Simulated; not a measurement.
# SbS4Na3, Hartree-Fock: a self-consistent calculation at fixed positions

Program: an electronic-structure code (development build), plane waves with its own PAW datasets. The cell is a known structure type with other elements put in, at an estimated volume. It was generated, and needn't be a real material.

## Input

Lengths are in Å, energies in eV and positions fractional. Keys for the starting density, mixing and convergence are left out.

```yaml
crystal:
  lattice:
    - [-3.641273, 3.641273, 3.641273]
    - [3.641273, -3.641273, 3.641273]
    - [3.641273, 3.641273, -3.641273]
  atoms:
    - { symbol: Sb, position: [0.0, 0.0, 0.0] }
    - { symbol: S, position: [0.3804, 0.3804, 0.3804] }
    - { symbol: S, position: [0.6196, 0.0, 0.0] }
    - { symbol: S, position: [0.0, 0.0, 0.6196] }
    - { symbol: S, position: [0.0, 0.6196, 0.0] }
    - { symbol: Na, position: [0.0, 0.5, 0.5] }
    - { symbol: Na, position: [0.5, 0.0, 0.5] }
    - { symbol: Na, position: [0.5, 0.5, 0.0] }
kpoints:
  mp_grid: { grid: [2, 2, 2], shift: [0, 0, 0] }
magnetization:
  spin_polarized: false
scf:
  occupations: { method: gaussian, width: 0.0397 }
hamiltonian:
  pseudopotentials: { kind: paw }
  xc: hf
basis:
  ecutwfc: 420
```

## Result

The hybrid ran on the mesh above. Its free energy and density were then corrected to a 4×4×4 mesh, by adding the change that a PBE run showed between the two meshes.

- Free energy: -14414.3678 eV per cell, -1801.7960 eV per atom (its zero depends on the PAW datasets)
- Valence electrons: 66
- k-points at the start of the run: 3
- Spin: not polarised

Electrons near each atom are the smooth valence density's integral over a sphere (radii in Å: Sb 1.40, S 1.32, Na 1.40). The spheres may overlap, only waves up to 11 Å⁻¹ are summed, and the values aren't ionic charges.

| Atom | Electrons |
|---|---|
| Sb 1 | 13.09 |
| S 2 | 5.34 |
| S 3 | 5.34 |
| S 4 | 5.34 |
| S 5 | 5.34 |
| Na 6 | 8.17 |
| Na 7 | 8.17 |
| Na 8 | 8.17 |

Long-wave Fourier components of the smooth valence density, as its integral over the cell times exp(-iG·r), in electrons:

| h k l | d, Å | Re | Im |
|---|---|---|---|
| 0 0 1 | 5.149 | 6.56 | 0.00 |
| 0 1 0 | 5.149 | 6.56 | 0.00 |
| 0 1 -1 | 5.149 | 6.56 | 0.00 |
| 1 0 0 | 5.149 | 6.56 | 0.00 |
| 1 0 -1 | 5.149 | 6.56 | 0.00 |
| 1 -1 0 | 5.149 | 6.56 | 0.00 |
| 1 1 -1 | 3.641 | 21.1 | 0.00 |
| 1 -1 1 | 3.641 | 21.1 | 0.00 |
| 1 -1 -1 | 3.641 | 21.1 | 0.00 |
| 0 2 -1 | 2.973 | 0.97 | -6.42 |
| 1 1 0 | 2.973 | 0.97 | 6.42 |
| 1 1 -2 | 2.973 | 0.97 | 6.42 |
| 2 0 -1 | 2.973 | 0.97 | -6.42 |
| 0 1 1 | 2.973 | 0.97 | 6.42 |

This state isn't known to be the ground state.
